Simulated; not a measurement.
# VO3Sr, PBE +U: a self-consistent calculation at fixed positions

Program: an electronic-structure code (development build), plane waves with its own PAW datasets. The cell is a known structure type with other elements put in, at an estimated volume. It was generated, and needn't be a real material.

## Input

Lengths are in Å, energies in eV and positions fractional. Keys for the starting density, mixing and convergence are left out.

```yaml
crystal:
  lattice:
    - [3.89830492, 0.0, 0.0]
    - [0.0, 3.89830492, 0.0]
    - [0.0, 0.0, 3.89830492]
  atoms:
    - { symbol: V, position: [0.0, 0.0, 0.0], spin: 1.0 }
    - { symbol: O, position: [0.5, 0.0, 0.0] }
    - { symbol: O, position: [0.0, 0.5, 0.0] }
    - { symbol: O, position: [0.0, 0.0, 0.5] }
    - { symbol: Sr, position: [0.5, 0.5, 0.5] }
kpoints:
  mp_grid: { grid: [5, 5, 5], shift: [0.0, 0.0, 0.0] }
magnetization:
  spin_polarized: true
scf:
  occupations: { method: gaussian, width: 0.033 }
hamiltonian:
  pseudopotentials: { kind: paw }
  xc: pbe
  hubbard:
    projectors: all-electron-ortho-atomic
    sites: [{ species: V, l: d, u_eff: 2.91 }]
basis:
  ecutwfc: 420
```

## Result

- Free energy: -8162.2707 eV per cell, -1632.4541 eV per atom (its zero depends on the PAW datasets)
- Energy extrapolated to zero smearing: -8162.2707 eV per cell
- Valence electrons: 41
- k-points at the start of the run: 63 (the crystal's symmetry wasn't imposed)
- Spin: collinear
- Total spin moment of the cell: about 1.0 μB

Electrons near each atom are the smooth valence density's integral over a sphere (radii in Å: V 1.40, O 0.95, Sr 1.40). The spheres may overlap, only waves up to 11 Å⁻¹ are summed, and the values aren't ionic charges. The spin moments are the program's own, from other spheres that don't overlap.

| Atom | Electrons | Spin moment, μB |
|---|---|---|
| V 1 | 13.16 | 0.86 |
| O 2 | 5.72 | -0.03 |
| O 3 | 5.72 | -0.03 |
| O 4 | 5.72 | -0.03 |
| Sr 5 | 8.06 | 0.00 |

Eigenvalues of the Hubbard occupation matrices (spin up; spin down):

- V 1 3d: 0.28 0.28 0.33 0.33 0.93; 0.14 0.18 0.18 0.29 0.29

Long-wave Fourier components of the smooth valence density, as its integral over the cell times exp(-iG·r), in electrons:

| h k l | d, Å | Re | Im |
|---|---|---|---|
| 0 0 1 | 3.898 | 8.62 | 0.00 |
| 0 1 0 | 3.898 | 8.62 | 0.00 |
| 1 0 0 | 3.898 | 8.62 | 0.00 |
| 0 1 1 | 2.756 | 7.50 | 0.00 |
| 0 1 -1 | 2.756 | 7.59 | 0.00 |
| 1 0 1 | 2.756 | 7.50 | 0.00 |
| 1 0 -1 | 2.756 | 7.59 | 0.00 |
| 1 1 0 | 2.756 | 7.50 | 0.00 |
| 1 -1 0 | 2.756 | 7.59 | 0.00 |
| 1 1 1 | 2.251 | -7.23 | 0.00 |
| 1 1 -1 | 2.251 | -7.15 | 0.00 |
| 1 -1 1 | 2.251 | -7.15 | 0.00 |
| 1 -1 -1 | 2.251 | -7.15 | 0.00 |
| 0 0 2 | 1.949 | 16.4 | 0.00 |

This state isn't known to be the ground state.
